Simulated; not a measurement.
# MnSb2O6, LDA +U: a self-consistent calculation at fixed positions

Program: an electronic-structure code (development build), plane waves with its own PAW datasets. The cell is strained, with displaced atoms. It was generated, and needn't be a real material.

## Input

Lengths are in Å, energies in eV and positions fractional. Keys for the starting density, mixing and convergence are left out.

```yaml
crystal:
  lattice:
    - [5.36031, -0.106373, 0.006255]
    - [-2.772271, 4.629117, 0.065459]
    - [0.005602, 0.070926, 4.739033]
  atoms:
    - { symbol: Mn, position: [0.009033, 0.018483, 0.960006], spin: 4.5 }
    - { symbol: Sb, position: [0.313041, 0.678724, 0.48862], spin: 0.0 }
    - { symbol: Sb, position: [0.661396, 0.299731, 0.545872], spin: 0.0 }
    - { symbol: O, position: [0.349959, 0.98954, 0.266444], spin: 0.0 }
    - { symbol: O, position: [0.013173, 0.354031, 0.253069], spin: 0.0 }
    - { symbol: O, position: [0.656368, 0.651697, 0.261665], spin: 0.0 }
    - { symbol: O, position: [0.006841, 0.647696, 0.699116], spin: 0.0 }
    - { symbol: O, position: [0.648713, 0.996461, 0.715466], spin: 0.0 }
    - { symbol: O, position: [0.345562, 0.343044, 0.729444], spin: 0.0 }
kpoints:
  mp_grid: { grid: [4, 4, 4], shift: [0.0, 0.5, 0.5] }
magnetization:
  spin_polarized: true
  magnetic_field: 2.74
scf:
  occupations: { method: fermi_dirac }
hamiltonian:
  pseudopotentials: { kind: paw }
  xc: lda
  hubbard:
    projectors: all-electron-ortho-atomic
    sites: [{ species: Mn, l: d, u_eff: 6.69 }]
basis:
  ecutwfc: 420
```

## Result

- Free energy: -19837.5902 eV per cell, -2204.1767 eV per atom (its zero depends on the PAW datasets)
- Energy extrapolated to zero smearing: -19837.5895 eV per cell
- Valence electrons: 81
- k-points at the start of the run: 32
- Spin: collinear
- Total spin moment of the cell: about 5.0 μB

Electrons near each atom are the smooth valence density's integral over a sphere (radii in Å: Mn 1.40, Sb 1.40, O 0.95). The spheres may overlap, only waves up to 11 Å⁻¹ are summed, and the values aren't ionic charges. The spin moments are the program's own, from other spheres that don't overlap.

| Atom | Electrons | Spin moment, μB |
|---|---|---|
| Mn 1 | 13.88 | 4.11 |
| Sb 2 | 14.04 | 0.00 |
| Sb 3 | 13.93 | 0.00 |
| O 4 | 5.72 | 0.01 |
| O 5 | 5.62 | 0.01 |
| O 6 | 5.51 | 0.01 |
| O 7 | 5.81 | 0.01 |
| O 8 | 5.85 | 0.01 |
| O 9 | 5.67 | 0.01 |

Eigenvalues of the Hubbard occupation matrices (spin up; spin down):

- Mn 1 3d: 0.99 0.99 1.00 1.00 1.00; 0.01 0.01 0.02 0.05 0.07

Long-wave Fourier components of the smooth valence density, as its integral over the cell times exp(-iG·r), in electrons:

| h k l | d, Å | Re | Im |
|---|---|---|---|
| 0 0 1 | 4.737 | -14.9 | 4.89 |
| 1 -1 0 | 4.705 | -4.52 | 0.94 |
| 0 1 0 | 4.572 | 2.01 | -1.58 |
| 1 0 0 | 4.543 | 0.36 | -2.19 |
| 1 -1 -1 | 3.360 | 21.1 | -0.32 |
| 0 1 1 | 3.340 | 21.2 | 0.37 |
| 1 -1 1 | 3.317 | 25.7 | 2.61 |
| 1 0 1 | 3.308 | 15.9 | 1.55 |
| 1 0 -1 | 3.251 | 20.9 | -1.05 |
| 0 1 -1 | 3.241 | 12.8 | -4.39 |
| 1 -2 0 | 2.696 | 12.2 | 1.70 |
| 2 -1 0 | 2.679 | 13.4 | 2.14 |
| 1 1 0 | 2.605 | 11.9 | 0.83 |
| 0 0 2 | 2.369 | 0.26 | -1.85 |

This state isn't known to be the ground state.
